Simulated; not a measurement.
# F6NaVK2, PBE: a self-consistent calculation at fixed positions

Program: an electronic-structure code (development build), plane waves with its own PAW datasets. The cell is a known structure type with other elements put in, at an estimated volume. It was generated, and needn't be a real material.

## Input

Lengths are in Å, energies in eV and positions fractional. Keys for the starting density, mixing and convergence are left out.

```yaml
crystal:
  lattice:
    - [0.0, 4.180908, 4.180908]
    - [4.180908, 0.0, 4.180908]
    - [4.180908, 4.180908, 0.0]
  atoms:
    - { symbol: F, position: [0.77, 0.23, 0.23] }
    - { symbol: F, position: [0.23, 0.77, 0.23] }
    - { symbol: F, position: [0.23, 0.77, 0.77] }
    - { symbol: F, position: [0.77, 0.23, 0.77] }
    - { symbol: F, position: [0.23, 0.23, 0.77] }
    - { symbol: F, position: [0.77, 0.77, 0.23] }
    - { symbol: Na, position: [0.5, 0.5, 0.5] }
    - { symbol: V, position: [0.0, 0.0, 0.0] }
    - { symbol: K, position: [0.25, 0.25, 0.25] }
    - { symbol: K, position: [0.75, 0.75, 0.75] }
kpoints:
  mp_grid: { grid: [4, 4, 4], shift: [0.0, 0.0, 0.0] }
magnetization:
  spin_polarized: false
scf:
  occupations: { method: fermi_dirac }
  lower_state_search: "off"
hamiltonian:
  pseudopotentials: { kind: paw }
  xc: pbe
basis:
  ecutwfc: 420
```

## Result

- Free energy: -12336.0803 eV per cell, -1233.6080 eV per atom (its zero depends on the PAW datasets)
- Energy extrapolated to zero smearing: -12335.8927 eV per cell
- Valence electrons: 82
- k-points at the start of the run: 8
- Spin: not polarised

Electrons near each atom are the smooth valence density's integral over a sphere (radii in Å: F 0.96, Na 1.40, V 1.40, K 1.40). The spheres may overlap, only waves up to 11 Å⁻¹ are summed, and the values aren't ionic charges.

| Atom | Electrons |
|---|---|
| F 1 | 6.73 |
| F 2 | 6.73 |
| F 3 | 6.73 |
| F 4 | 6.73 |
| F 5 | 6.73 |
| F 6 | 6.73 |
| Na 7 | 8.49 |
| V 8 | 13.20 |
| K 9 | 7.81 |
| K 10 | 7.81 |

Long-wave Fourier components of the smooth valence density, as its integral over the cell times exp(-iG·r), in electrons:

| h k l | d, Å | Re | Im |
|---|---|---|---|
| 0 0 1 | 4.828 | 7.59 | 0.00 |
| 0 1 0 | 4.828 | 7.59 | 0.00 |
| 1 0 0 | 4.828 | 7.59 | 0.00 |
| 1 1 1 | 4.828 | 7.59 | 0.00 |
| 0 1 1 | 4.181 | 17.5 | 0.00 |
| 1 0 1 | 4.181 | 17.5 | 0.00 |
| 1 1 0 | 4.181 | 17.5 | 0.00 |
| 0 1 -1 | 2.956 | 14.5 | 0.00 |
| 1 0 -1 | 2.956 | 14.5 | 0.00 |
| 1 1 2 | 2.956 | 14.5 | 0.00 |
| 1 2 1 | 2.956 | 14.5 | 0.00 |
| 1 -1 0 | 2.956 | 14.5 | 0.00 |
| 2 1 1 | 2.956 | 14.5 | 0.00 |
| 0 1 2 | 2.521 | -0.10 | 0.00 |

This state isn't known to be the ground state.
